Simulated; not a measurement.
# Eu4Se8Ge2, r2SCAN: a self-consistent calculation at fixed positions

Program: an electronic-structure code (development build), plane waves with its own PAW datasets. The cell is a crystal's, with a point defect. It was generated, and needn't be a real material.

## Input

Lengths are in Å, energies in eV and positions fractional. Keys for the starting density, mixing and convergence are left out.

```yaml
crystal:
  lattice:
    - [6.874381, 0.058513, -0.024243]
    - [0.059275, 6.978037, 0.052298]
    - [-2.60659, 0.037231, 8.06697]
  atoms:
    - { symbol: Eu, position: [0.723423, 0.208468, 0.090704] }
    - { symbol: Se, position: [0.257682, 0.726522, 0.935619] }
    - { symbol: Eu, position: [0.73634, 0.224223, 0.585998] }
    - { symbol: Eu, position: [0.278509, 0.665662, 0.46992] }
    - { symbol: Se, position: [0.080167, 0.294771, 0.381145] }
    - { symbol: Se, position: [0.932645, 0.78393, 0.596984] }
    - { symbol: Se, position: [0.051942, 0.290039, 0.895498] }
    - { symbol: Se, position: [0.916054, 0.767605, 0.087417] }
    - { symbol: Se, position: [0.525318, 0.466336, 0.25263] }
    - { symbol: Se, position: [0.520274, 0.951129, 0.767458] }
    - { symbol: Ge, position: [0.283026, 0.266644, 0.186668] }
    - { symbol: Ge, position: [0.705308, 0.752539, 0.78807] }
    - { symbol: Eu, position: [0.481526, 0.965266, 0.260052] }
    - { symbol: Se, position: [0.517184, 0.465541, 0.761199] }
kpoints:
  mp_grid: { grid: [3, 3, 3], shift: [0.0, 0.0, 0.0] }
magnetization:
  spin_polarized: false
scf:
  occupations: { method: gaussian, width: 0.2676 }
  lower_state_search: standard
hamiltonian:
  pseudopotentials: { kind: paw }
  xc: r2scan
basis:
  ecutwfc: 500
```

## Result

- Free energy: -87528.0936 eV per cell, -6252.0067 eV per atom (its zero depends on the PAW datasets)
- Energy extrapolated to zero smearing: -87527.7409 eV per cell
- Valence electrons: 224
- k-points at the start of the run: 14
- Spin: not polarised

Electrons near each atom are the smooth valence density's integral over a sphere (radii in Å: Eu 1.40, Se 1.40, Ge 1.40). The spheres may overlap, only waves up to 11 Å⁻¹ are summed, and the values aren't ionic charges.

| Atom | Electrons |
|---|---|
| Eu 1 | 14.73 |
| Se 2 | 14.79 |
| Eu 3 | 14.69 |
| Eu 4 | 14.72 |
| Se 5 | 15.09 |
| Se 6 | 14.95 |
| Se 7 | 15.01 |
| Se 8 | 14.90 |
| Se 9 | 15.30 |
| Se 10 | 15.81 |
| Ge 11 | 13.48 |
| Ge 12 | 13.97 |
| Eu 13 | 14.96 |
| Se 14 | 15.14 |

Long-wave Fourier components of the smooth valence density, as the integral over the cell of the density times exp(-iG·r), in electrons:

| h k l | d, Å | Re | Im |
|---|---|---|---|
| 0 0 1 | 8.057 | 9.79 | 2.72 |
| 0 1 0 | 6.977 | -7.90 | 0.48 |
| 1 0 0 | 6.533 | -18.2 | 5.24 |
| 1 0 -1 | 6.084 | 22.8 | 0.69 |
| 0 1 1 | 5.314 | -24.5 | 2.22 |
| 0 1 -1 | 5.236 | 33.2 | -2.67 |
| 1 1 0 | 4.819 | 3.65 | 15.1 |
| 1 -1 0 | 4.720 | -5.53 | 18.1 |
| 1 1 -1 | 4.604 | -12.8 | -7.64 |
| 1 -1 -1 | 4.567 | 11.1 | -1.16 |
| 1 0 1 | 4.443 | -22.5 | 0.73 |
| 1 0 -2 | 4.035 | 20.6 | -8.98 |
| 0 0 2 | 4.029 | -22.4 | -2.36 |
| 1 1 1 | 3.786 | -3.08 | 1.37 |

This state isn't known to be the ground state. Spin polarisation was switched off, and a magnetic state may lie much lower.
